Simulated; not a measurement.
# Cu2CaS2, revPBE0: a self-consistent calculation at fixed positions

Program: an electronic-structure code (development build), plane waves with its own PAW datasets. The cell is strained, with displaced atoms. It was generated, and needn't be a real material.

## Input

Lengths are in Å, energies in eV and positions fractional. Keys for the starting density, mixing and convergence are left out.

```yaml
crystal:
  lattice:
    - [1.893437, 3.441262, 0.047028]
    - [-1.910812, 3.451294, 0.025895]
    - [0.034989, 0.069704, 6.536895]
  atoms:
    - { symbol: Cu, position: [0.366599, 0.303479, 0.376292], spin: 1.0 }
    - { symbol: Cu, position: [0.596039, 0.742634, 0.607842], spin: 1.0 }
    - { symbol: Ca, position: [0.987023, 0.042835, 0.97859] }
    - { symbol: S, position: [0.345175, 0.359748, 0.73283] }
    - { symbol: S, position: [0.653216, 0.669361, 0.271497] }
kpoints:
  mp_grid: { grid: [3, 3, 2], shift: [0, 0, 0] }
magnetization:
  spin_polarized: true
scf:
  occupations: { method: fermi_dirac }
hamiltonian:
  pseudopotentials: { kind: paw }
  xc: revpbe0
basis:
  ecutwfc: 420
```

## Result

The hybrid ran on the mesh above. Its free energy and density were then corrected to a 5×5×3 mesh, by adding the change that a revPBE run showed between the two meshes.

- Free energy: -16888.5805 eV per cell, -3377.7161 eV per atom (its zero depends on the PAW datasets)
- Valence electrons: 60
- k-points at the start of the run: 10
- Spin: collinear, with every site's spin moment under 0.01 μB

Electrons near each atom are the smooth valence density's integral over a sphere (radii in Å: Cu 1.40, Ca 1.40, S 1.32). The spheres may overlap, only waves up to 11 Å⁻¹ are summed, and the values aren't ionic charges.

| Atom | Electrons |
|---|---|
| Cu 1 | 18.81 |
| Cu 2 | 18.88 |
| Ca 3 | 8.46 |
| S 4 | 5.60 |
| S 5 | 5.60 |

Long-wave Fourier components of the smooth valence density, as its integral over the cell times exp(-iG·r), in electrons:

| h k l | d, Å | Re | Im |
|---|---|---|---|
| 0 0 1 | 6.535 | -19.4 | -0.19 |
| 1 1 0 | 3.446 | -11.9 | -0.51 |
| 0 1 0 | 3.338 | -3.37 | -0.49 |
| 1 0 0 | 3.323 | -20.3 | -2.22 |
| 0 0 2 | 3.268 | 3.28 | 2.14 |
| 1 1 1 | 3.075 | 28.9 | 0.83 |
| 1 1 -1 | 3.022 | 4.80 | -1.71 |
| 1 0 1 | 2.986 | 13.6 | 1.74 |
| 0 1 1 | 2.973 | -4.76 | 0.17 |
| 0 1 -1 | 2.972 | 23.8 | -6.37 |
| 1 0 -1 | 2.938 | 30.5 | 1.59 |
| 1 1 2 | 2.397 | -17.5 | -1.57 |
| 1 0 2 | 2.353 | 19.6 | 4.66 |
| 1 1 -2 | 2.346 | 24.8 | -4.60 |

This state isn't known to be the ground state.
